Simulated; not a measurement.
# Bi2YSO4, r2SCAN: a self-consistent calculation at fixed positions

Program: an electronic-structure code (development build), plane waves with its own PAW datasets. The cell is a known structure type with other elements put in, at an estimated volume. It was generated, and needn't be a real material.

## Input

Lengths are in Å, energies in eV and positions fractional. Keys for the starting density, mixing and convergence are left out.

```yaml
crystal:
  lattice:
    - [3.695282, 0.0, 0.0]
    - [0.0, 3.695282, 0.0]
    - [0.0, 0.0, 9.055939]
  atoms:
    - { symbol: Bi, position: [0.5, 0.5, 0.7414] }
    - { symbol: Bi, position: [0.5, 0.5, 0.2586] }
    - { symbol: "Y", position: [0.0, 0.0, 0.0] }
    - { symbol: S, position: [0.0, 0.0, 0.5] }
    - { symbol: O, position: [0.5, 0.0, 0.858] }
    - { symbol: O, position: [0.0, 0.5, 0.858] }
    - { symbol: O, position: [0.5, 0.0, 0.142] }
    - { symbol: O, position: [0.0, 0.5, 0.142] }
kpoints:
  mp_grid: { grid: [5, 5, 2], shift: [0.0, 0.0, 0.0] }
magnetization:
  spin_polarized: false
scf:
  occupations: { method: fermi_dirac }
  lower_state_search: "off"
hamiltonian:
  pseudopotentials: { kind: paw }
  xc: r2scan
basis:
  ecutwfc: 500
```

## Result

- Free energy: -31865.5374 eV per cell, -3983.1922 eV per atom (its zero depends on the PAW datasets)
- Energy extrapolated to zero smearing: -31865.4855 eV per cell
- Valence electrons: 71
- k-points at the start of the run: 12
- Spin: not polarised

Electrons near each atom are the smooth valence density's integral over a sphere (radii in Å: Bi 1.40, Y 1.40, S 1.32, O 0.95). The spheres may overlap, only waves up to 11 Å⁻¹ are summed, and the values aren't ionic charges.

| Atom | Electrons |
|---|---|
| Bi 1 | 12.94 |
| Bi 2 | 12.94 |
| Y 3 | 9.27 |
| S 4 | 5.04 |
| O 5 | 5.86 |
| O 6 | 5.86 |
| O 7 | 5.86 |
| O 8 | 5.86 |

Long-wave Fourier components of the smooth valence density, as its integral over the cell times exp(-iG·r), in electrons:

| h k l | d, Å | Re | Im |
|---|---|---|---|
| 0 0 1 | 9.056 | 17.5 | 0.00 |
| 0 0 2 | 4.528 | -14.2 | 0.00 |
| 0 1 0 | 3.695 | -8.75 | 0.00 |
| 1 0 0 | 3.695 | -8.75 | 0.00 |
| 0 1 1 | 3.421 | 4.01 | 0.00 |
| 0 1 -1 | 3.421 | 4.01 | 0.00 |
| 1 0 1 | 3.421 | 4.01 | 0.00 |
| 1 0 -1 | 3.421 | 4.01 | 0.00 |
| 0 0 3 | 3.019 | -10.9 | 0.00 |
| 0 1 2 | 2.863 | 22.3 | 0.00 |
| 0 1 -2 | 2.863 | 22.3 | 0.00 |
| 1 0 2 | 2.863 | 22.3 | 0.00 |
| 1 0 -2 | 2.863 | 22.3 | 0.00 |
| 1 1 0 | 2.613 | 3.30 | 0.00 |

This state isn't known to be the ground state.
